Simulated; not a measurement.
# Co2Dy2Sn4, PBE: a self-consistent calculation at fixed positions

Program: an electronic-structure code (development build), plane waves with its own PAW datasets. The cell is a known structure type with other elements put in, at an estimated volume. It was generated, and needn't be a real material.

## Input

Lengths are in Å, energies in eV and positions fractional. Keys for the starting density, mixing and convergence are left out.

```yaml
crystal:
  lattice:
    - [4.30937894, 0.0, 0.0]
    - [2.15468947, -8.76625902, 0.0]
    - [0.0, 0.0, -4.25967265]
  atoms:
    - { symbol: Co, position: [0.66, 0.68, 0.25] }
    - { symbol: Co, position: [0.34, 0.32, 0.75] }
    - { symbol: Dy, position: [0.102, 0.796, 0.75] }
    - { symbol: Dy, position: [0.898, 0.204, 0.25] }
    - { symbol: Sn, position: [0.473, 0.054, 0.75] }
    - { symbol: Sn, position: [0.527, 0.946, 0.25] }
    - { symbol: Sn, position: [0.252, 0.496, 0.25] }
    - { symbol: Sn, position: [0.748, 0.504, 0.75] }
kpoints:
  mp_grid: { grid: [4, 2, 4], shift: [0.5, 0.5, 0.0] }
magnetization:
  spin_polarized: true
scf:
  occupations: { method: fermi_dirac, width: 0.1153 }
hamiltonian:
  pseudopotentials: { kind: paw }
  xc: pbe
basis:
  ecutwfc: 420
```

## Result

- Free energy: -55559.4786 eV per cell, -6944.9348 eV per atom (its zero depends on the PAW datasets)
- Energy extrapolated to zero smearing: -55559.1947 eV per cell
- Valence electrons: 130
- k-points at the start of the run: 12
- Spin: collinear
- Total spin moment of the cell: about 9.8 μB

Electrons near each atom are the smooth valence density's integral over a sphere (radii in Å: Co 1.39, Dy 1.40, Sn 1.40). The spheres may overlap, only waves up to 11 Å⁻¹ are summed, and the values aren't ionic charges. The spin moments are the program's own, from other spheres that don't overlap.

| Atom | Electrons | Spin moment, μB |
|---|---|---|
| Co 1 | 16.87 | 0.21 |
| Co 2 | 16.87 | 0.21 |
| Dy 3 | 17.84 | 4.66 |
| Dy 4 | 17.84 | 4.66 |
| Sn 5 | 13.01 | 0.00 |
| Sn 6 | 13.01 | 0.00 |
| Sn 7 | 12.46 | -0.01 |
| Sn 8 | 12.46 | -0.01 |

Long-wave Fourier components of the smooth valence density, as its integral over the cell times exp(-iG·r), in electrons:

| h k l | d, Å | Re | Im |
|---|---|---|---|
| 0 1 0 | 8.766 | -4.75 | 0.00 |
| 0 2 0 | 4.383 | -7.45 | 0.00 |
| 1 0 0 | 4.185 | -11.7 | 0.00 |
| 1 1 0 | 4.185 | -11.7 | 0.00 |
| 0 1 1 | 3.831 | 3.57 | 0.00 |
| 0 1 -1 | 3.831 | -3.57 | 0.00 |
| 1 2 0 | 3.468 | 2.08 | 0.00 |
| 1 -1 0 | 3.468 | 2.08 | 0.00 |
| 0 2 1 | 3.055 | -22.4 | 0.00 |
| 0 2 -1 | 3.055 | 22.4 | 0.00 |
| 1 0 1 | 2.985 | 22.7 | 0.00 |
| 1 0 -1 | 2.985 | -22.7 | 0.00 |
| 1 1 1 | 2.985 | -22.7 | 0.00 |
| 1 1 -1 | 2.985 | 22.7 | 0.00 |

This state isn't known to be the ground state. An open f shell has many self-consistent states, and a run often ends in a higher one.
